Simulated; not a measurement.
# Br2Re6S6, PBE: a self-consistent calculation at fixed positions

Program: an electronic-structure code (development build), plane waves with its own PAW datasets. The cell is a known structure type with other elements put in, then strained and with its atoms displaced. It was generated, and needn't be a real material.

## Input

Lengths are in Å, energies in eV and positions fractional. Keys for the starting density, mixing and convergence are left out.

```yaml
crystal:
  lattice:
    - [6.267167, 0.122215, -0.011526]
    - [-0.362234, 6.347818, -0.1878]
    - [-0.505735, -0.729615, 6.372418]
  atoms:
    - { symbol: Br, position: [0.186042, 0.181381, 0.203946] }
    - { symbol: Br, position: [0.812767, 0.813303, 0.811829] }
    - { symbol: Re, position: [0.226858, 0.411039, 0.54259] }
    - { symbol: Re, position: [0.564618, 0.225967, 0.401223] }
    - { symbol: Re, position: [0.425849, 0.560248, 0.21989] }
    - { symbol: Re, position: [0.782851, 0.579478, 0.46089] }
    - { symbol: Re, position: [0.454296, 0.783307, 0.597715] }
    - { symbol: Re, position: [0.577793, 0.450986, 0.780853] }
    - { symbol: S, position: [0.361354, 0.130708, 0.726686] }
    - { symbol: S, position: [0.714036, 0.372033, 0.137471] }
    - { symbol: S, position: [0.130336, 0.710732, 0.378385] }
    - { symbol: S, position: [0.634317, 0.870937, 0.274617] }
    - { symbol: S, position: [0.272411, 0.628975, 0.885185] }
    - { symbol: S, position: [0.857699, 0.291308, 0.62283] }
kpoints:
  mp_grid: { grid: [3, 3, 3], shift: [0.5, 0.0, 0.0] }
magnetization:
  spin_polarized: false
scf:
  occupations: { method: fermi_dirac }
  lower_state_search: "off"
hamiltonian:
  pseudopotentials: { kind: paw }
  xc: pbe
basis:
  ecutwfc: 420
```

## Result

- Free energy: -76188.5327 eV per cell, -5442.0380 eV per atom (its zero depends on the PAW datasets)
- Energy extrapolated to zero smearing: -76188.3868 eV per cell
- Valence electrons: 140
- k-points at the start of the run: 14
- Spin: not polarised

Electrons near each atom are the smooth valence density's integral over a sphere (radii in Å: Br 1.40, Re 1.40, S 1.32). The spheres may overlap, only waves up to 11 Å⁻¹ are summed, and the values aren't ionic charges.

| Atom | Electrons |
|---|---|
| Br 1 | 6.25 |
| Br 2 | 6.25 |
| Re 3 | 14.13 |
| Re 4 | 14.28 |
| Re 5 | 14.25 |
| Re 6 | 14.29 |
| Re 7 | 14.04 |
| Re 8 | 14.18 |
| S 9 | 5.62 |
| S 10 | 5.89 |
| S 11 | 5.74 |
| S 12 | 5.66 |
| S 13 | 5.65 |
| S 14 | 5.95 |

Long-wave Fourier components of the smooth valence density, as its integral over the cell times exp(-iG·r), in electrons:

| h k l | d, Å | Re | Im |
|---|---|---|---|
| 0 0 1 | 6.347 | -39.0 | -0.48 |
| 0 1 0 | 6.292 | -39.9 | 0.13 |
| 1 0 0 | 6.239 | -39.9 | 1.62 |
| 0 1 -1 | 4.823 | 13.1 | 1.42 |
| 1 0 -1 | 4.661 | 7.44 | -1.10 |
| 1 -1 0 | 4.544 | 9.88 | -0.43 |
| 1 1 0 | 4.325 | 8.44 | -1.15 |
| 1 0 1 | 4.264 | 6.22 | -1.15 |
| 0 1 1 | 4.182 | 6.18 | 1.33 |
| 1 1 -1 | 3.872 | 7.73 | 2.24 |
| 1 -1 1 | 3.763 | 8.22 | 1.49 |
| 1 -1 -1 | 3.631 | 7.61 | -0.36 |
| 1 1 1 | 3.336 | 18.5 | -0.87 |
| 0 0 2 | 3.174 | -5.27 | 0.31 |

This state isn't known to be the ground state.
